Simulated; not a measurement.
# KLaF2, PBE: a self-consistent calculation at fixed positions

Program: an electronic-structure code (development build), plane waves with its own PAW datasets. The cell is a known structure type with other elements put in, then strained and with its atoms displaced. It was generated, and needn't be a real material.

## Input

Lengths are in Å, energies in eV and positions fractional. Keys for the starting density, mixing and convergence are left out.

```yaml
crystal:
  lattice:
    - [3.705506, 0.00807, -0.008093]
    - [-1.845764, 3.213698, -0.003088]
    - [-1.864065, 1.054656, 6.277913]
  atoms:
    - { symbol: K, position: [0.030246, 0.045204, 0.9957] }
    - { symbol: La, position: [0.526658, 0.498975, 0.513062] }
    - { symbol: F, position: [0.257907, 0.726477, 0.729992] }
    - { symbol: F, position: [0.7649, 0.22438, 0.282254] }
kpoints:
  mp_grid: { grid: [6, 6, 3], shift: [0.0, 0.0, 0.0] }
magnetization:
  spin_polarized: false
scf:
  occupations: { method: gaussian, width: 0.0315 }
  lower_state_search: "off"
hamiltonian:
  pseudopotentials: { kind: paw }
  xc: pbe
basis:
  ecutwfc: 420
```

## Result

- Free energy: -9408.2479 eV per cell, -2352.0620 eV per atom (its zero depends on the PAW datasets)
- Energy extrapolated to zero smearing: -9408.2476 eV per cell
- Valence electrons: 34
- k-points at the start of the run: 56
- Spin: not polarised

Electrons near each atom are the smooth valence density's integral over a sphere (radii in Å: K 1.40, La 1.40, F 0.96). The spheres may overlap, only waves up to 11 Å⁻¹ are summed, and the values aren't ionic charges.

| Atom | Electrons |
|---|---|
| K 1 | 7.91 |
| La 2 | 8.36 |
| F 3 | 6.71 |
| F 4 | 6.70 |

Long-wave Fourier components of the smooth valence density, as its integral over the cell times exp(-iG·r), in electrons:

| h k l | d, Å | Re | Im |
|---|---|---|---|
| 0 0 1 | 6.276 | -3.11 | 0.98 |
| 0 1 0 | 3.174 | 0.83 | -1.54 |
| 1 0 0 | 3.168 | 1.18 | -0.27 |
| 1 -1 -1 | 3.160 | 2.46 | 0.44 |
| 0 0 2 | 3.138 | -1.02 | 0.35 |
| 1 0 -1 | 3.050 | -1.80 | -1.11 |
| 0 1 1 | 3.041 | -1.77 | -2.87 |
| 1 -1 0 | 3.033 | -1.59 | 2.25 |
| 0 1 -1 | 2.662 | 17.3 | 0.86 |
| 1 -1 -2 | 2.651 | 17.3 | -1.29 |
| 1 0 1 | 2.649 | 17.4 | -2.61 |
| 1 0 -2 | 2.453 | 4.02 | -0.94 |
| 0 1 2 | 2.441 | 4.20 | -0.28 |
| 1 -1 1 | 2.439 | 3.05 | 0.70 |

This state isn't known to be the ground state.
